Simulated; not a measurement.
# FeO3Ba, a composed functional: a self-consistent calculation at fixed positions

Program: an electronic-structure code (development build), plane waves with its own PAW datasets. The cell is disordered. It was generated, and needn't be a real material.

## Input

Lengths are in Å, energies in eV and positions fractional. Keys for the starting density, mixing and convergence are left out.

```yaml
crystal:
  lattice:
    - [3.9922, -0.311853, 0.973685]
    - [-0.615139, 3.822995, 0.028932]
    - [-2.702196, -0.101356, 3.672508]
  atoms:
    - { symbol: Fe, position: [0.376031, 0.764049, 0.981813] }
    - { symbol: O, position: [0.945609, 0.102487, 0.17197] }
    - { symbol: O, position: [0.905304, 0.69364, 0.05406] }
    - { symbol: O, position: [0.115682, 0.813215, 0.437888] }
    - { symbol: Ba, position: [0.718709, 0.249211, 0.583903] }
kpoints:
  mp_grid: { grid: [5, 5, 4], shift: [0.5, 0.0, 0.5] }
magnetization:
  spin_polarized: false
scf:
  occupations: { method: fermi_dirac }
  lower_state_search: "off"
hamiltonian:
  pseudopotentials: { kind: paw }
  xc: { exchange: { rpw86: 0.62, pbe: 0.38 }, correlation: pbe }
basis:
  ecutwfc: 420
```

## Result

- Free energy: -12183.7391 eV per cell, -2436.7478 eV per atom (its zero depends on the PAW datasets)
- Energy extrapolated to zero smearing: -12183.6278 eV per cell
- Valence electrons: 44
- k-points at the start of the run: 50
- Spin: not polarised

Electrons near each atom are the smooth valence density's integral over a sphere (radii in Å: Fe 1.40, O 0.95, Ba 1.40). The spheres may overlap, only waves up to 11 Å⁻¹ are summed, and the values aren't ionic charges.

| Atom | Electrons |
|---|---|
| Fe 1 | 15.49 |
| O 2 | 5.59 |
| O 3 | 5.60 |
| O 4 | 5.59 |
| Ba 5 | 7.54 |

Long-wave Fourier components of the smooth valence density, as the integral over the cell of the density times exp(-iG·r), in electrons:

| h k l | d, Å | Re | Im |
|---|---|---|---|
| 0 0 1 | 4.215 | 10.8 | -3.71 |
| 0 1 0 | 3.771 | 5.22 | 13.8 |
| 1 0 0 | 3.720 | 2.28 | -3.11 |
| 1 0 -1 | 3.520 | -5.42 | 1.79 |
| 1 -1 0 | 2.987 | -10.2 | 2.06 |
| 1 -1 -1 | 2.866 | -2.21 | 13.5 |
| 0 1 -1 | 2.824 | -1.02 | 15.3 |
| 0 1 1 | 2.797 | 0.21 | 9.41 |
| 1 1 0 | 2.404 | 12.1 | -4.73 |
| 1 0 1 | 2.381 | -4.07 | -9.77 |
| 1 1 -1 | 2.355 | -0.48 | -6.29 |
| 1 0 -2 | 2.227 | -10.8 | -2.57 |
| 1 -1 1 | 2.156 | -3.33 | 4.49 |
| 0 0 2 | 2.107 | 12.4 | -1.39 |

This state isn't known to be the ground state. Spin polarisation was switched off, and a magnetic state may lie much lower.
